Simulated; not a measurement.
# Rb2Zn8As6, RPBE: a self-consistent calculation at fixed positions

Program: an electronic-structure code (development build), plane waves with its own PAW datasets. The cell is a slab in vacuum. It was generated, and needn't be a real material.

## Input

Lengths are in Å, energies in eV and positions fractional. Keys for the starting density, mixing and convergence are left out.

```yaml
crystal:
  lattice:
    - [11.557869, 0.0, 0.0]
    - [0.019113, -4.229321, 0.0]
    - [0.0, 0.0, 23.89215847]
  atoms:
    - { symbol: Rb, position: [0.578804, 0.997892, 0.42402345] }
    - { symbol: Rb, position: [0.713611, 0.972882, 0.58680396] }
    - { symbol: Zn, position: [0.280638, 0.519789, 0.48553353] }
    - { symbol: Zn, position: [0.413494, 0.504291, 0.64423474] }
    - { symbol: Zn, position: [0.212107, 0.988939, 0.4001392] }
    - { symbol: Zn, position: [0.354058, 0.991682, 0.55759576] }
    - { symbol: Zn, position: [0.867464, 0.501768, 0.375012] }
    - { symbol: Zn, position: [0.006375, 0.478472, 0.53279512] }
    - { symbol: Zn, position: [0.940175, 0.010404, 0.4491079] }
    - { symbol: Zn, position: [0.085834, 0.0049, 0.6140144] }
    - { symbol: As, position: [0.336349, 0.530381, 0.38059412] }
    - { symbol: As, position: [0.46479, 0.506427, 0.54281043] }
    - { symbol: As, position: [0.820448, 0.472151, 0.4789598] }
    - { symbol: As, position: [0.954074, 0.478054, 0.63493664] }
    - { symbol: As, position: [0.015962, 0.986304, 0.35576526] }
    - { symbol: As, position: [0.147998, 0.00316, 0.50843557] }
kpoints:
  mp_grid: { grid: [2, 4, 1], shift: [0.5, 0.5, 0.0] }
magnetization:
  spin_polarized: false
scf:
  occupations: { method: fermi_dirac, width: 0.03 }
  lower_state_search: "off"
hamiltonian:
  pseudopotentials: { kind: paw }
  xc: rpbe
efield:
  axis: 3
  dipole_correction: true
basis:
  ecutwfc: 420
```

## Result

- Free energy: -62315.9779 eV per cell, -3894.7486 eV per atom (its zero depends on the PAW datasets)
- Energy extrapolated to zero smearing: -62315.9665 eV per cell
- Valence electrons: 204
- k-points at the start of the run: 4
- Spin: not polarised

Electrons near each atom are the smooth valence density's integral over a sphere (radii in Å: Rb 1.40, Zn 1.40, As 1.40). The spheres may overlap, only waves up to 11 Å⁻¹ are summed, and the values aren't ionic charges.

| Atom | Electrons |
|---|---|
| Rb 1 | 7.47 |
| Rb 2 | 7.47 |
| Zn 3 | 11.22 |
| Zn 4 | 10.94 |
| Zn 5 | 11.19 |
| Zn 6 | 11.18 |
| Zn 7 | 11.01 |
| Zn 8 | 11.20 |
| Zn 9 | 11.27 |
| Zn 10 | 11.03 |
| As 11 | 13.91 |
| As 12 | 14.13 |
| As 13 | 14.09 |
| As 14 | 13.91 |
| As 15 | 13.93 |
| As 16 | 14.14 |

Long-wave Fourier components of the smooth valence density, as its integral over the cell times exp(-iG·r), in electrons:

| h k l | d, Å | Re | Im |
|---|---|---|---|
| 0 0 1 | 23.892 | -170 | -3.80 |
| 0 0 2 | 11.946 | 88.1 | 5.00 |
| 1 0 0 | 11.558 | 36.4 | -31.0 |
| 1 0 1 | 10.404 | -27.9 | 16.9 |
| 1 0 -1 | 10.404 | -27.4 | 35.2 |
| 1 0 2 | 8.306 | 7.16 | -1.95 |
| 1 0 -2 | 8.306 | 8.66 | -26.6 |
| 0 0 3 | 7.964 | -7.86 | -2.21 |
| 1 0 3 | 6.558 | 12.5 | -6.92 |
| 1 0 -3 | 6.558 | 4.41 | 12.0 |
| 0 0 4 | 5.973 | -30.8 | -3.99 |
| 2 0 0 | 5.779 | 20.8 | 37.6 |
| 2 0 1 | 5.617 | -9.65 | -14.4 |
| 2 0 -1 | 5.617 | -14.7 | -43.6 |

This state isn't known to be the ground state.
